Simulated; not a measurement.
# P6Zn6Sc2, r2SCAN: a self-consistent calculation at fixed positions

Program: an electronic-structure code (development build), plane waves with its own PAW datasets. The cell is a known structure type with other elements put in, at an estimated volume, with no exact symmetry. It was generated, and needn't be a real material.

## Input

Lengths are in Å, energies in eV and positions fractional. Keys for the starting density, mixing and convergence are left out.

```yaml
crystal:
  lattice:
    - [1.99882889, 3.4611269, 0.007382]
    - [-1.99572688, 3.45933576, 0.0025392]
    - [0.02391497, 0.02828759, 19.74545416]
  atoms:
    - { symbol: P, position: [0.33863, 0.337853, 0.584126] }
    - { symbol: P, position: [0.639721, 0.623437, 0.087222] }
    - { symbol: P, position: [0.349298, 0.29369, 0.914659] }
    - { symbol: P, position: [0.660276, 0.668949, 0.417761] }
    - { symbol: Zn, position: [0.327678, 0.352313, 0.13602] }
    - { symbol: Zn, position: [0.626084, 0.688615, 0.625204] }
    - { symbol: Zn, position: [0.316796, 0.340584, 0.359322] }
    - { symbol: Zn, position: [0.720583, 0.594661, 0.868381] }
    - { symbol: Zn, position: [0.346743, 0.336345, 0.749779] }
    - { symbol: Zn, position: [0.659205, 0.663306, 0.255347] }
    - { symbol: P, position: [0.359081, 0.294491, 0.250035] }
    - { symbol: P, position: [0.638606, 0.695898, 0.750269] }
    - { symbol: Sc, position: [0.909176, 0.00625, 0.988525] }
    - { symbol: Sc, position: [0.00578, 0.964202, 0.499137] }
kpoints:
  mp_grid: { grid: [5, 5, 1], shift: [0.0, 0.0, 0.5] }
magnetization:
  spin_polarized: false
scf:
  occupations: { method: gaussian, width: 0.0543 }
  lower_state_search: "off"
hamiltonian:
  pseudopotentials: { kind: paw }
  xc: r2scan
basis:
  ecutwfc: 500
```

## Result

- Free energy: -28797.7893 eV per cell, -2056.9849 eV per atom (its zero depends on the PAW datasets)
- Energy extrapolated to zero smearing: -28797.7893 eV per cell
- Valence electrons: 124
- k-points at the start of the run: 13
- Spin: not polarised

Electrons near each atom are the smooth valence density's integral over a sphere (radii in Å: P 1.39, Zn 1.40, Sc 1.40). The spheres may overlap, only waves up to 11 Å⁻¹ are summed, and the values aren't ionic charges.

| Atom | Electrons |
|---|---|
| P 1 | 4.63 |
| P 2 | 4.53 |
| P 3 | 4.70 |
| P 4 | 4.56 |
| Zn 5 | 11.39 |
| Zn 6 | 11.29 |
| Zn 7 | 11.34 |
| Zn 8 | 11.34 |
| Zn 9 | 11.47 |
| Zn 10 | 11.48 |
| P 11 | 5.01 |
| P 12 | 4.82 |
| Sc 13 | 9.38 |
| Sc 14 | 9.31 |

Long-wave Fourier components of the smooth valence density, as its integral over the cell times exp(-iG·r), in electrons:

| h k l | d, Å | Re | Im |
|---|---|---|---|
| 0 0 1 | 19.745 | -0.61 | -0.27 |
| 0 0 2 | 9.873 | -7.72 | 2.03 |
| 0 0 3 | 6.582 | 0.04 | 4.98 |
| 0 0 4 | 4.936 | -2.92 | -1.39 |
| 0 0 5 | 3.949 | -2.21 | 5.61 |
| 1 0 0 | 3.461 | -21.8 | 2.67 |
| 1 1 0 | 3.460 | -17.3 | 3.58 |
| 0 1 0 | 3.458 | -23.0 | -0.82 |
| 1 0 1 | 3.411 | -6.77 | 5.57 |
| 1 1 1 | 3.410 | 7.51 | 4.57 |
| 1 0 -1 | 3.407 | 10.0 | 4.63 |
| 0 1 -1 | 3.407 | 3.22 | -5.86 |
| 1 1 -1 | 3.407 | -6.54 | 1.05 |
| 0 1 1 | 3.406 | -8.62 | -4.32 |

This state isn't known to be the ground state.
